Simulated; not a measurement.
# Pd3Tl3Ce3, PBE +U: a self-consistent calculation at fixed positions

Program: an electronic-structure code (development build), plane waves with its own PAW datasets. The cell is strained, with displaced atoms. It was generated, and needn't be a real material.

## Input

Lengths are in Å, energies in eV and positions fractional. Keys for the starting density, mixing and convergence are left out.

```yaml
crystal:
  lattice:
    - [7.898151, 0.028792, -0.009433]
    - [-3.924141, 6.891066, 0.053141]
    - [-0.004768, 0.028265, 3.919852]
  atoms:
    - { symbol: Pd, position: [0.992324, 0.000204, 0.475914], spin: 1.0 }
    - { symbol: Tl, position: [0.244497, 0.008824, 0.043339] }
    - { symbol: Tl, position: [0.751791, 0.765808, 0.983084] }
    - { symbol: Tl, position: [0.980743, 0.227924, 0.005014] }
    - { symbol: Pd, position: [0.330268, 0.669754, 0.986442], spin: 1.0 }
    - { symbol: Pd, position: [0.685067, 0.354316, 0.018002], spin: 1.0 }
    - { symbol: Ce, position: [0.582732, 0.995688, 0.525679], spin: 1.0 }
    - { symbol: Ce, position: [0.42261, 0.429259, 0.488522], spin: 1.0 }
    - { symbol: Ce, position: [0.018233, 0.598998, 0.50217], spin: 1.0 }
kpoints:
  mp_grid: { grid: [3, 3, 5], shift: [0.5, 0.5, 0.0] }
magnetization:
  spin_polarized: true
scf:
  occupations: { method: fermi_dirac }
hamiltonian:
  pseudopotentials: { kind: paw }
  xc: pbe
  hubbard:
    projectors: all-electron-ortho-atomic
    sites:
      - { species: Ce, l: f, u_eff: 4.73 }
      - { species: Pd, l: d, u_eff: 0.65 }
basis:
  ecutwfc: 420
```

## Result

- Free energy: -74979.9861 eV per cell, -8331.1096 eV per atom (its zero depends on the PAW datasets)
- Energy extrapolated to zero smearing: -74979.8744 eV per cell
- Valence electrons: 129
- k-points at the start of the run: 23
- Spin: collinear
- Total spin moment of the cell: about 3.3 μB

Electrons near each atom are the smooth valence density's integral over a sphere (radii in Å: Pd 1.40, Tl 1.40, Ce 1.40). The spheres may overlap, only waves up to 11 Å⁻¹ are summed, and the values aren't ionic charges. The spin moments are the program's own, from other spheres that don't overlap.

| Atom | Electrons | Spin moment, μB |
|---|---|---|
| Pd 1 | 17.51 | 0.01 |
| Tl 2 | 11.44 | 0.00 |
| Tl 3 | 11.47 | 0.00 |
| Tl 4 | 11.46 | 0.00 |
| Pd 5 | 17.36 | 0.00 |
| Pd 6 | 17.28 | -0.01 |
| Ce 7 | 9.31 | 1.00 |
| Ce 8 | 9.30 | 1.01 |
| Ce 9 | 9.32 | 1.00 |

Long-wave Fourier components of the smooth valence density, as its integral over the cell times exp(-iG·r), in electrons:

| h k l | d, Å | Re | Im |
|---|---|---|---|
| 0 1 0 | 6.905 | 5.53 | 2.52 |
| 1 0 0 | 6.878 | 6.37 | 2.06 |
| 1 -1 0 | 6.835 | 5.09 | 2.13 |
| 1 1 0 | 3.990 | 27.9 | -6.29 |
| 1 -2 0 | 3.965 | 27.0 | -0.31 |
| 2 -1 0 | 3.949 | 22.6 | 5.67 |
| 0 0 1 | 3.920 | 20.3 | -3.51 |
| 0 2 0 | 3.452 | 6.13 | -0.63 |
| 2 0 0 | 3.439 | 0.41 | 2.80 |
| 0 1 1 | 3.430 | -16.8 | -2.80 |
| 2 -2 0 | 3.417 | 3.54 | 1.09 |
| 1 -1 -1 | 3.414 | -8.66 | 2.07 |
| 1 0 1 | 3.413 | -12.8 | -0.96 |
| 1 0 -1 | 3.398 | -10.5 | 4.12 |

This state isn't known to be the ground state. An open f shell has many self-consistent states, and a run often ends in a higher one.
